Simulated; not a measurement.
# Cu3Si2Mg2S8, PBE: a self-consistent calculation at fixed positions

Program: an electronic-structure code (development build), plane waves with its own PAW datasets. The cell is a crystal's, with a point defect. It was generated, and needn't be a real material.

## Input

Lengths are in Å, energies in eV and positions fractional. Keys for the starting density, mixing and convergence are left out.

```yaml
crystal:
  lattice:
    - [7.593437, 0.021233, 0.104999]
    - [0.018103, 6.422832, -0.026072]
    - [0.085784, -0.024984, 6.205514]
  atoms:
    - { symbol: Cu, position: [0.240836, 0.190071, 0.481738] }
    - { symbol: Cu, position: [0.253733, 0.841712, 0.987833] }
    - { symbol: Cu, position: [0.764094, 0.830917, 0.019234] }
    - { symbol: Si, position: [0.997944, 0.316392, 0.012125] }
    - { symbol: Si, position: [0.514329, 0.66658, 0.492122] }
    - { symbol: Mg, position: [0.00467, 0.697558, 0.483909] }
    - { symbol: Mg, position: [0.489167, 0.331338, 0.998995] }
    - { symbol: S, position: [0.204062, 0.182, 0.090609] }
    - { symbol: S, position: [0.263277, 0.843345, 0.635898] }
    - { symbol: S, position: [0.759433, 0.189636, 0.108087] }
    - { symbol: S, position: [0.714912, 0.820607, 0.621875] }
    - { symbol: S, position: [0.018411, 0.333306, 0.695246] }
    - { symbol: S, position: [0.503677, 0.693023, 0.141444] }
    - { symbol: S, position: [0.006033, 0.617838, 0.131512] }
    - { symbol: S, position: [0.523965, 0.357641, 0.592462] }
kpoints:
  mp_grid: { grid: [3, 3, 3], shift: [0.0, 0.5, 0.0] }
magnetization:
  spin_polarized: false
scf:
  occupations: { method: fermi_dirac }
  lower_state_search: "off"
hamiltonian:
  pseudopotentials: { kind: paw }
  xc: pbe
total_charge: -1
basis:
  ecutwfc: 420
```

## Result

- Free energy: -32213.0577 eV per cell, -2147.5372 eV per atom (its zero depends on the PAW datasets)
- Energy extrapolated to zero smearing: -32213.0577 eV per cell
- Valence electrons: 134
- k-points at the start of the run: 14
- Spin: not polarised

Electrons near each atom are the smooth valence density's integral over a sphere (radii in Å: Cu 1.40, Si 1.40, Mg 1.40, S 1.32). The spheres may overlap, only waves up to 11 Å⁻¹ are summed, and the values aren't ionic charges.

| Atom | Electrons |
|---|---|
| Cu 1 | 18.50 |
| Cu 2 | 18.75 |
| Cu 3 | 18.57 |
| Si 4 | 5.03 |
| Si 5 | 4.08 |
| Mg 6 | 9.21 |
| Mg 7 | 9.11 |
| S 8 | 5.84 |
| S 9 | 5.51 |
| S 10 | 5.58 |
| S 11 | 5.58 |
| S 12 | 5.65 |
| S 13 | 5.55 |
| S 14 | 5.66 |
| S 15 | 5.48 |

Long-wave Fourier components of the smooth valence density, as its integral over the cell times exp(-iG·r), in electrons:

| h k l | d, Å | Re | Im |
|---|---|---|---|
| 1 0 0 | 7.591 | 2.55 | -18.4 |
| 0 1 0 | 6.423 | 12.6 | 13.6 |
| 0 0 1 | 6.204 | 19.4 | -2.55 |
| 1 1 0 | 4.917 | -15.3 | -0.89 |
| 1 -1 0 | 4.889 | 17.8 | -14.6 |
| 1 0 1 | 4.870 | -4.89 | 14.3 |
| 1 0 -1 | 4.740 | -9.58 | 16.4 |
| 0 1 -1 | 4.480 | 9.18 | 21.9 |
| 0 1 1 | 4.444 | 9.87 | 22.7 |
| 1 -1 1 | 3.886 | -10.3 | 2.57 |
| 1 1 1 | 3.876 | 20.1 | 8.32 |
| 1 1 -1 | 3.832 | 14.4 | 0.52 |
| 1 -1 -1 | 3.796 | -10.6 | 10.2 |
| 2 0 0 | 3.796 | -28.3 | -2.90 |

This state isn't known to be the ground state.
